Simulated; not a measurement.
# YRbS2, a composed functional: a self-consistent calculation at fixed positions

Program: an electronic-structure code (development build), plane waves with its own PAW datasets. The cell is strained, with displaced atoms. It was generated, and needn't be a real material.

## Input

Lengths are in Å, energies in eV and positions fractional. Keys for the starting density, mixing and convergence are left out.

```yaml
crystal:
  lattice:
    - [3.891383, 0.013814, -0.092069]
    - [-1.933728, 3.470037, -0.021919]
    - [-2.114918, 1.004454, 7.728044]
  atoms:
    - { symbol: "Y", position: [0.479362, 0.480157, 0.496523] }
    - { symbol: Rb, position: [0.017824, 0.996443, 0.010881] }
    - { symbol: S, position: [0.235713, 0.777072, 0.691773] }
    - { symbol: S, position: [0.745507, 0.23235, 0.301927] }
kpoints:
  mp_grid: { grid: [3, 3, 2], shift: [0, 0, 0] }
magnetization:
  spin_polarized: false
scf:
  occupations: { method: fermi_dirac, width: 0.0102 }
hamiltonian:
  pseudopotentials: { kind: paw }
  xc:
    exchange: pbe
    correlation: pbe
    exx: [{ coeff: 0.256, omega: 1.166 }, { coeff: 0.054 }]
basis:
  ecutwfc: 420
```

## Result

The hybrid ran on the mesh above. Its free energy and density were then corrected to a 5×5×3 mesh, by adding the change that a PBE run showed between the two meshes.

- Free energy: -8932.4612 eV per cell, -2233.1153 eV per atom (its zero depends on the PAW datasets)
- Valence electrons: 32
- k-points at the start of the run: 10
- Spin: not polarised

Electrons near each atom are the smooth valence density's integral over a sphere (radii in Å: Y 1.40, Rb 1.40, S 1.32). The spheres may overlap, only waves up to 11 Å⁻¹ are summed, and the values aren't ionic charges.

| Atom | Electrons |
|---|---|
| Y 1 | 8.85 |
| Rb 2 | 7.50 |
| S 3 | 5.41 |
| S 4 | 5.45 |

Long-wave Fourier components of the smooth valence density, as the integral over the cell of the density times exp(-iG·r), in electrons:

| h k l | d, Å | Re | Im |
|---|---|---|---|
| 0 0 1 | 7.694 | -5.47 | -0.79 |
| 0 0 2 | 3.847 | 6.07 | -0.68 |
| 0 1 0 | 3.456 | -0.10 | -0.68 |
| 1 -1 -1 | 3.360 | 0.07 | -0.14 |
| 1 0 0 | 3.337 | -0.83 | -1.26 |
| 1 0 -1 | 3.316 | 4.43 | 0.19 |
| 0 1 1 | 3.293 | 4.22 | 0.70 |
| 1 -1 0 | 3.230 | 4.21 | -1.12 |
| 0 1 -1 | 3.029 | 14.4 | 0.67 |
| 1 -1 -2 | 2.947 | 13.7 | 0.03 |
| 1 0 1 | 2.857 | 13.3 | 0.41 |
| 1 0 -2 | 2.819 | 1.93 | -0.29 |
| 0 1 2 | 2.726 | 1.38 | -1.17 |
| 1 -1 1 | 2.703 | 1.06 | -0.59 |

This state isn't known to be the ground state.
